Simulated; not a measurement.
# Sm2Ni10, PBE: a self-consistent calculation at fixed positions

Program: an electronic-structure code (development build), plane waves with its own PAW datasets. The cell matches entry 1538971 of the Crystallography Open Database, at 1.029 times its volume per atom.

## Input

Lengths are in Å, energies in eV and positions fractional. Keys for the starting density, mixing and convergence are left out.

```yaml
crystal:
  lattice:
    - [4.9724845, 0.0, 4.01755751]
    - [-2.48624225, 4.30629674, 0.0]
    - [4.9724845, 0.0, -4.01755751]
  atoms:
    - { symbol: Sm, position: [0.0, 0.0, 0.0], spin: 5.0 }
    - { symbol: Sm, position: [0.5, 0.0, 0.5], spin: 5.0 }
    - { symbol: Ni, position: [0.16665, 0.6667, 0.16665], spin: 2.0 }
    - { symbol: Ni, position: [0.66665, 0.6667, 0.66665], spin: 2.0 }
    - { symbol: Ni, position: [0.3333, 0.3333, 0.3333], spin: 2.0 }
    - { symbol: Ni, position: [0.8333, 0.3333, 0.8333], spin: 2.0 }
    - { symbol: Ni, position: [0.0, 0.0, 0.5], spin: 2.0 }
    - { symbol: Ni, position: [0.5, 0.0, 0.0], spin: 2.0 }
    - { symbol: Ni, position: [0.0, 0.5, 0.5], spin: 2.0 }
    - { symbol: Ni, position: [0.5, 0.5, 0.0], spin: 2.0 }
    - { symbol: Ni, position: [0.25, 0.5, 0.75], spin: 2.0 }
    - { symbol: Ni, position: [0.75, 0.5, 0.25], spin: 2.0 }
kpoints:
  mp_grid: { grid: [3, 4, 3], shift: [0.0, 0.5, 0.0] }
magnetization:
  spin_polarized: true
scf:
  occupations: { method: fermi_dirac }
hamiltonian:
  pseudopotentials: { kind: paw }
  xc: pbe
basis:
  ecutwfc: 420
```

## Result

- Free energy: -74889.0497 eV per cell, -6240.7541 eV per atom (its zero depends on the PAW datasets)
- Energy extrapolated to zero smearing: -74888.6500 eV per cell
- Valence electrons: 212
- k-points at the start of the run: 18 (the crystal's symmetry wasn't imposed)
- Spin: collinear

Electrons near each atom are the smooth valence density's integral over a sphere (radii in Å: Sm 1.40, Ni 1.38). The spheres may overlap, only waves up to 11 Å⁻¹ are summed, and the values aren't ionic charges. The spin moments are the program's own, from other spheres that don't overlap.

| Atom | Electrons | Spin moment, μB |
|---|---|---|
| Sm 1 | 13.75 | 5.40 |
| Sm 2 | 13.75 | 5.40 |
| Ni 3 | 17.80 | -0.41 |
| Ni 4 | 17.80 | -0.41 |
| Ni 5 | 17.80 | -0.41 |
| Ni 6 | 17.80 | -0.41 |
| Ni 7 | 17.86 | -0.43 |
| Ni 8 | 17.86 | -0.44 |
| Ni 9 | 17.87 | -0.44 |
| Ni 10 | 17.87 | -0.44 |
| Ni 11 | 17.86 | -0.44 |
| Ni 12 | 17.86 | -0.44 |

Long-wave Fourier components of the smooth valence density, as its integral over the cell times exp(-iG·r), in electrons:

| h k l | d, Å | Re | Im |
|---|---|---|---|
| 1 0 1 | 4.306 | -39.3 | -0.01 |
| 1 -1 1 | 4.306 | -39.3 | -0.01 |
| 0 1 0 | 4.306 | -39.3 | 0.00 |
| 1 0 -1 | 4.018 | -8.37 | 0.00 |
| 0 0 2 | 2.938 | 17.0 | -0.01 |
| 0 1 -2 | 2.938 | 17.0 | 0.01 |
| 2 0 0 | 2.938 | 17.0 | -0.01 |
| 2 -1 0 | 2.938 | 17.0 | -0.01 |
| 1 1 -1 | 2.938 | 17.1 | 0.00 |
| 1 -1 -1 | 2.938 | 17.1 | 0.00 |
| 2 -1 2 | 2.486 | 38.5 | 0.03 |
| 1 -2 1 | 2.486 | 38.5 | 0.02 |
| 1 1 1 | 2.486 | 38.5 | 0.02 |
| 2 0 2 | 2.153 | 55.8 | -0.01 |

This state isn't known to be the ground state. An open f shell has many self-consistent states, and a run often ends in a higher one.
